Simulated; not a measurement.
# In3H, a composed functional: a self-consistent calculation at fixed positions

Program: an electronic-structure code (development build), plane waves with its own PAW datasets. The cell is a known structure type with other elements put in, then strained and with its atoms displaced. It was generated, and needn't be a real material.

## Input

Lengths are in Å, energies in eV and positions fractional. Keys for the starting density, mixing and convergence are left out.

```yaml
crystal:
  lattice:
    - [4.433882, 0.007937, -0.043635]
    - [0.007937, 4.427095, -0.040941]
    - [-0.043635, -0.040941, 4.391121]
  atoms:
    - { symbol: In, position: [0.969632, 0.577508, 0.540284] }
    - { symbol: In, position: [0.404098, 0.984379, 0.463402] }
    - { symbol: In, position: [0.618079, 0.569874, 0.001543] }
    - { symbol: H, position: [0.064408, 0.907784, 0.960445] }
kpoints:
  mp_grid: { grid: [4, 4, 4], shift: [0.0, 0.5, 0.5] }
magnetization:
  spin_polarized: false
scf:
  occupations: { method: fermi_dirac }
  lower_state_search: "off"
hamiltonian:
  pseudopotentials: { kind: paw }
  xc: { exchange: { pbe: 0.71, slater: 0.29 }, correlation: pbesol }
basis:
  ecutwfc: 420
```

## Result

- Free energy: -16664.1244 eV per cell, -4166.0311 eV per atom (its zero depends on the PAW datasets)
- Energy extrapolated to zero smearing: -16664.0939 eV per cell
- Valence electrons: 40
- k-points at the start of the run: 32
- Spin: not polarised

Electrons near each atom are the smooth valence density's integral over a sphere (radii in Å: In 1.40, H 0.66). The spheres may overlap, only waves up to 11 Å⁻¹ are summed, and the values aren't ionic charges.

| Atom | Electrons |
|---|---|
| In 1 | 11.60 |
| In 2 | 11.46 |
| In 3 | 11.53 |
| H 4 | 0.52 |

Long-wave Fourier components of the smooth valence density, as its integral over the cell times exp(-iG·r), in electrons:

| h k l | d, Å | Re | Im |
|---|---|---|---|
| 1 0 0 | 4.433 | -4.90 | 2.61 |
| 0 1 0 | 4.426 | -7.09 | 10.2 |
| 0 0 1 | 4.390 | -8.40 | 0.32 |
| 1 0 -1 | 3.151 | -5.01 | 4.31 |
| 0 1 -1 | 3.146 | -6.58 | 2.68 |
| 1 1 0 | 3.138 | -9.78 | -9.89 |
| 1 -1 0 | 3.127 | -5.04 | -11.6 |
| 1 0 1 | 3.089 | -7.45 | 11.4 |
| 0 1 1 | 3.088 | -8.03 | -3.86 |
| 1 1 -1 | 2.586 | 15.4 | -3.36 |
| 1 -1 -1 | 2.548 | 16.3 | 4.48 |
| 1 -1 1 | 2.546 | 17.1 | 4.60 |
| 1 1 1 | 2.521 | 12.1 | -3.87 |
| 2 0 0 | 2.217 | 7.71 | 1.33 |

This state isn't known to be the ground state.
